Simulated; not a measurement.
# H8Ru2Mg4, r2SCAN: a self-consistent calculation at fixed positions

Program: an electronic-structure code (development build), plane waves with its own PAW datasets. The cell is a slab in vacuum. It was generated, and needn't be a real material.

## Input

Lengths are in Å, energies in eV and positions fractional. Keys for the starting density, mixing and convergence are left out.

```yaml
crystal:
  lattice:
    - [8.37476, 0.0, 0.0]
    - [0.037054, 4.769493, 0.0]
    - [0.0, 0.0, 19.12874157]
  atoms:
    - { symbol: H, position: [0.823385, 0.513901, 0.45016845] }
    - { symbol: H, position: [0.390836, 0.01186, 0.44435751] }
    - { symbol: H, position: [0.383313, 0.487915, 0.44739295] }
    - { symbol: H, position: [0.82845, 0.984017, 0.44704616] }
    - { symbol: Ru, position: [0.971556, 0.762931, 0.44804457] }
    - { symbol: Ru, position: [0.240924, 0.249313, 0.44721344] }
    - { symbol: H, position: [0.488037, 0.758279, 0.5403149] }
    - { symbol: H, position: [0.227984, 0.252141, 0.52621362] }
    - { symbol: H, position: [0.722114, 0.251132, 0.54226509] }
    - { symbol: H, position: [0.998685, 0.760058, 0.53354403] }
    - { symbol: Mg, position: [0.725255, 0.758302, 0.54969284] }
    - { symbol: Mg, position: [0.971745, 0.258474, 0.51808122] }
    - { symbol: Mg, position: [0.462731, 0.241319, 0.55564249] }
    - { symbol: Mg, position: [0.2528, 0.756637, 0.52503453] }
kpoints:
  mp_grid: { grid: [2, 4, 1], shift: [0.0, 0.0, 0.0] }
magnetization:
  spin_polarized: false
scf:
  occupations: { method: fermi_dirac }
  lower_state_search: "off"
hamiltonian:
  pseudopotentials: { kind: paw }
  xc: r2scan
efield:
  axis: 3
  dipole_correction: true
  amplitude: 0.17
basis:
  ecutwfc: 500
```

## Result

- Free energy: -19609.4037 eV per cell, -1400.6717 eV per atom (its zero depends on the PAW datasets)
- Energy extrapolated to zero smearing: -19609.3060 eV per cell
- Valence electrons: 80
- k-points at the start of the run: 6
- Spin: not polarised

Electrons near each atom are the smooth valence density's integral over a sphere (radii in Å: H 0.66, Ru 1.40, Mg 1.40). The spheres may overlap, only waves up to 11 Å⁻¹ are summed, and the values aren't ionic charges.

| Atom | Electrons |
|---|---|
| H 1 | 0.65 |
| H 2 | 0.66 |
| H 3 | 0.67 |
| H 4 | 0.71 |
| Ru 5 | 15.33 |
| Ru 6 | 15.43 |
| H 7 | 0.64 |
| H 8 | 0.80 |
| H 9 | 0.61 |
| H 10 | 0.70 |
| Mg 11 | 8.74 |
| Mg 12 | 9.01 |
| Mg 13 | 8.79 |
| Mg 14 | 8.96 |

Long-wave Fourier components of the smooth valence density, as the integral over the cell of the density times exp(-iG·r), in electrons:

| h k l | d, Å | Re | Im |
|---|---|---|---|
| 0 0 1 | 19.129 | -75.7 | -1.70 |
| 0 0 2 | 9.564 | 63.9 | 2.84 |
| 1 0 0 | 8.374 | 13.4 | -12.6 |
| 1 0 1 | 7.671 | -17.6 | 4.77 |
| 1 0 -1 | 7.671 | -8.47 | 19.2 |
| 0 0 3 | 6.376 | -47.1 | -2.84 |
| 1 0 2 | 6.301 | 20.4 | 2.72 |
| 1 0 -2 | 6.301 | 3.74 | -23.4 |
| 1 0 3 | 5.073 | -21.2 | -8.51 |
| 1 0 -3 | 5.073 | -0.01 | 24.7 |
| 0 0 4 | 4.782 | 28.5 | 1.40 |
| 0 1 0 | 4.769 | 1.99 | -0.10 |
| 0 1 1 | 4.628 | -1.98 | -0.06 |
| 0 1 -1 | 4.628 | -1.73 | 0.08 |

This state isn't known to be the ground state.
